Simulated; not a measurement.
# Si4Re4La2, PBE with spin-orbit coupling: a self-consistent calculation at fixed positions

Program: an electronic-structure code (development build), plane waves with its own PAW datasets. The cell matches entry 1530561 of the Crystallography Open Database, at 1.030 times its volume per atom.

## Input

Lengths are in Å, energies in eV and positions fractional. Keys for the starting density, mixing and convergence are left out.

```yaml
crystal:
  lattice:
    - [0.0, 4.157141, 0.0]
    - [4.24804, 0.0, 0.0]
    - [2.12402, 2.07857, -10.549401]
  atoms:
    - { symbol: Si, position: [0.606, 0.356, 0.288] }
    - { symbol: Si, position: [0.394, 0.644, 0.712] }
    - { symbol: Re, position: [0.9629, 0.7129, 0.5742] }
    - { symbol: Re, position: [0.0371, 0.2871, 0.4258] }
    - { symbol: Re, position: [0.4619, 0.2119, 0.5762] }
    - { symbol: Re, position: [0.5381, 0.7881, 0.4238] }
    - { symbol: La, position: [0.165, 0.915, 0.17] }
    - { symbol: La, position: [0.835, 0.085, 0.83] }
    - { symbol: Si, position: [0.716, 0.466, 0.068] }
    - { symbol: Si, position: [0.284, 0.534, 0.932] }
kpoints:
  mp_grid: { grid: [5, 4, 2], shift: [0.5, 0.5, 0.0] }
magnetization:
  noncollinear: true
  spin_orbit: true
scf:
  occupations: { method: methfessel_paxton, width: 0.0632 }
hamiltonian:
  pseudopotentials: { kind: paw_fr }
  xc: pbe
basis:
  ecutwfc: 420
```

## Result

- Free energy: -58638.9944 eV per cell, -5863.8994 eV per atom (its zero depends on the PAW datasets)
- Energy extrapolated to zero smearing: -58638.9948 eV per cell
- Valence electrons: 98
- k-points at the start of the run: 20
- Spin: spinor wavefunctions, with every site's spin moment under 0.01 μB

Electrons near each atom are the smooth valence density's integral over a sphere (radii in Å: Si 1.40, Re 1.40, La 1.40). The spheres may overlap, only waves up to 11 Å⁻¹ are summed, and the values aren't ionic charges.

| Atom | Electrons |
|---|---|
| Si 1 | 3.83 |
| Si 2 | 3.83 |
| Re 3 | 13.87 |
| Re 4 | 13.87 |
| Re 5 | 13.86 |
| Re 6 | 13.86 |
| La 7 | 8.27 |
| La 8 | 8.27 |
| Si 9 | 3.46 |
| Si 10 | 3.46 |

Long-wave Fourier components of the smooth valence density, as its integral over the cell times exp(-iG·r), in electrons:

| h k l | d, Å | Re | Im |
|---|---|---|---|
| 0 0 1 | 10.549 | -36.2 | 0.00 |
| 0 0 2 | 5.275 | 19.0 | 0.00 |
| 0 1 0 | 4.165 | 4.34 | 0.00 |
| 0 1 1 | 4.165 | 4.34 | 0.00 |
| 1 0 0 | 4.079 | 2.19 | 0.00 |
| 1 0 1 | 4.079 | -2.19 | 0.00 |
| 0 1 2 | 3.636 | -0.24 | 0.00 |
| 0 1 -1 | 3.636 | -0.24 | 0.00 |
| 1 0 2 | 3.579 | -6.79 | 0.00 |
| 1 0 -1 | 3.579 | 6.79 | 0.00 |
| 0 0 3 | 3.517 | -13.0 | 0.00 |
| 0 1 3 | 2.994 | -7.44 | 0.00 |
| 0 1 -2 | 2.994 | -7.44 | 0.00 |
| 1 0 -2 | 2.961 | 4.20 | 0.00 |

This state isn't known to be the ground state.
